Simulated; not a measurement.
# Ba4Zn4As6, LDA: a self-consistent calculation at fixed positions

Program: an electronic-structure code (development build), plane waves with its own PAW datasets. The cell is a known structure type with other elements put in, at an estimated volume. It was generated, and needn't be a real material.

## Input

Lengths are in Å, energies in eV and positions fractional. Keys for the starting density, mixing and convergence are left out.

```yaml
crystal:
  lattice:
    - [0.0, 4.343272, 0.0]
    - [8.208442, -2.171636, 0.0]
    - [-0.954924, 2.171636, -9.753]
  atoms:
    - { symbol: Ba, position: [0.26893, 0.86953, 0.33167] }
    - { symbol: Ba, position: [0.73107, 0.13047, 0.66833] }
    - { symbol: Ba, position: [0.39225, 0.73694, 0.95244] }
    - { symbol: Ba, position: [0.60775, 0.26306, 0.04756] }
    - { symbol: Zn, position: [0.04089, 0.76657, 0.68479] }
    - { symbol: Zn, position: [0.95911, 0.23343, 0.31521] }
    - { symbol: Zn, position: [0.41066, 0.47289, 0.65157] }
    - { symbol: Zn, position: [0.58934, 0.52711, 0.34843] }
    - { symbol: As, position: [0.0722, 0.02698, 0.88258] }
    - { symbol: As, position: [0.9278, 0.97302, 0.11742] }
    - { symbol: As, position: [0.15243, 0.50454, 0.19968] }
    - { symbol: As, position: [0.84757, 0.49546, 0.80032] }
    - { symbol: As, position: [0.38406, 0.22939, 0.46127] }
    - { symbol: As, position: [0.61594, 0.77061, 0.53873] }
kpoints:
  mp_grid: { grid: [5, 3, 2], shift: [0.0, 0.5, 0.0] }
magnetization:
  spin_polarized: false
scf:
  occupations: { method: gaussian, width: 0.0148 }
  lower_state_search: "off"
hamiltonian:
  pseudopotentials: { kind: paw }
  xc: lda
basis:
  ecutwfc: 420
```

## Result

- Free energy: -64756.2605 eV per cell, -4625.4472 eV per atom (its zero depends on the PAW datasets)
- Energy extrapolated to zero smearing: -64756.2603 eV per cell
- Valence electrons: 178
- k-points at the start of the run: 16
- Spin: not polarised

Electrons near each atom are the smooth valence density's integral over a sphere (radii in Å: Ba 1.40, Zn 1.40, As 1.40). The spheres may overlap, only waves up to 11 Å⁻¹ are summed, and the values aren't ionic charges.

| Atom | Electrons |
|---|---|
| Ba 1 | 7.46 |
| Ba 2 | 7.46 |
| Ba 3 | 7.44 |
| Ba 4 | 7.44 |
| Zn 5 | 11.23 |
| Zn 6 | 11.23 |
| Zn 7 | 11.19 |
| Zn 8 | 11.19 |
| As 9 | 14.19 |
| As 10 | 14.19 |
| As 11 | 14.16 |
| As 12 | 14.16 |
| As 13 | 14.15 |
| As 14 | 14.15 |

Long-wave Fourier components of the smooth valence density, as its integral over the cell times exp(-iG·r), in electrons:

| h k l | d, Å | Re | Im |
|---|---|---|---|
| 0 0 1 | 9.753 | -11.9 | 0.00 |
| 0 1 0 | 8.169 | -6.61 | 0.00 |
| 0 1 -1 | 6.587 | 27.7 | 0.00 |
| 0 1 1 | 5.982 | -1.04 | 0.00 |
| 0 0 2 | 4.877 | -12.5 | 0.00 |
| 0 1 -2 | 4.379 | 11.6 | 0.00 |
| 1 0 0 | 4.125 | 10.1 | 0.00 |
| 1 -1 1 | 4.125 | 10.1 | 0.00 |
| 0 2 0 | 4.085 | 11.4 | 0.00 |
| 1 0 1 | 4.083 | 22.3 | 0.00 |
| 1 -1 0 | 4.083 | 22.3 | 0.00 |
| 0 1 2 | 4.018 | 38.4 | 0.00 |
| 0 2 -1 | 3.906 | 30.4 | 0.00 |
| 0 2 1 | 3.643 | 35.1 | 0.00 |

This state isn't known to be the ground state.
